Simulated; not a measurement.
# Sn2Ni2Br, PBE: a self-consistent calculation at fixed positions

Program: an electronic-structure code (development build), plane waves with its own PAW datasets. The cell is a crystal's, with a point defect. It was generated, and needn't be a real material.

## Input

Lengths are in Å, energies in eV and positions fractional. Keys for the starting density, mixing and convergence are left out.

```yaml
crystal:
  lattice:
    - [-3.445961, -0.026945, 3.49433]
    - [3.347679, -0.048908, 3.396048]
    - [-0.021964, 6.608725, -0.075853]
  atoms:
    - { symbol: Sn, position: [0.00638, 0.011731, 0.988156] }
    - { symbol: Sn, position: [0.503173, 0.481475, 0.512149] }
    - { symbol: Ni, position: [0.030963, 0.483742, 0.26828] }
    - { symbol: Ni, position: [0.507563, 0.022424, 0.731268] }
    - { symbol: Br, position: [0.997904, 0.964048, 0.548991] }
kpoints:
  mp_grid: { grid: [4, 4, 3], shift: [0.5, 0.0, 0.0] }
magnetization:
  spin_polarized: false
scf:
  occupations: { method: fermi_dirac }
  lower_state_search: "off"
hamiltonian:
  pseudopotentials: { kind: paw }
  xc: pbe
basis:
  ecutwfc: 420
```

## Result

- Free energy: -26508.1449 eV per cell, -5301.6290 eV per atom (its zero depends on the PAW datasets)
- Energy extrapolated to zero smearing: -26508.0793 eV per cell
- Valence electrons: 71
- k-points at the start of the run: 24
- Spin: not polarised

Electrons near each atom are the smooth valence density's integral over a sphere (radii in Å: Sn 1.40, Ni 1.38, Br 1.40). The spheres may overlap, only waves up to 11 Å⁻¹ are summed, and the values aren't ionic charges.

| Atom | Electrons |
|---|---|
| Sn 1 | 11.99 |
| Sn 2 | 12.04 |
| Ni 3 | 17.09 |
| Ni 4 | 17.22 |
| Br 5 | 5.99 |

Long-wave Fourier components of the smooth valence density, as its integral over the cell times exp(-iG·r), in electrons:

| h k l | d, Å | Re | Im |
|---|---|---|---|
| 0 0 1 | 6.607 | -9.36 | 3.56 |
| 1 0 0 | 4.907 | 4.60 | -2.51 |
| 0 1 0 | 4.767 | 4.68 | -4.87 |
| 1 0 -1 | 3.960 | 19.4 | 28.2 |
| 1 0 1 | 3.919 | 12.0 | -28.9 |
| 0 1 -1 | 3.905 | 15.1 | -31.0 |
| 0 1 1 | 3.829 | 15.9 | 30.7 |
| 1 1 0 | 3.443 | -7.23 | 4.75 |
| 1 -1 0 | 3.396 | -6.89 | 1.21 |
| 0 0 2 | 3.304 | -7.57 | -2.04 |
| 1 1 -1 | 3.082 | 1.96 | -5.16 |
| 1 -1 1 | 3.029 | 6.06 | 3.18 |
| 1 1 1 | 3.026 | -1.04 | -0.54 |
| 1 -1 -1 | 3.012 | -5.02 | 0.10 |

This state isn't known to be the ground state.
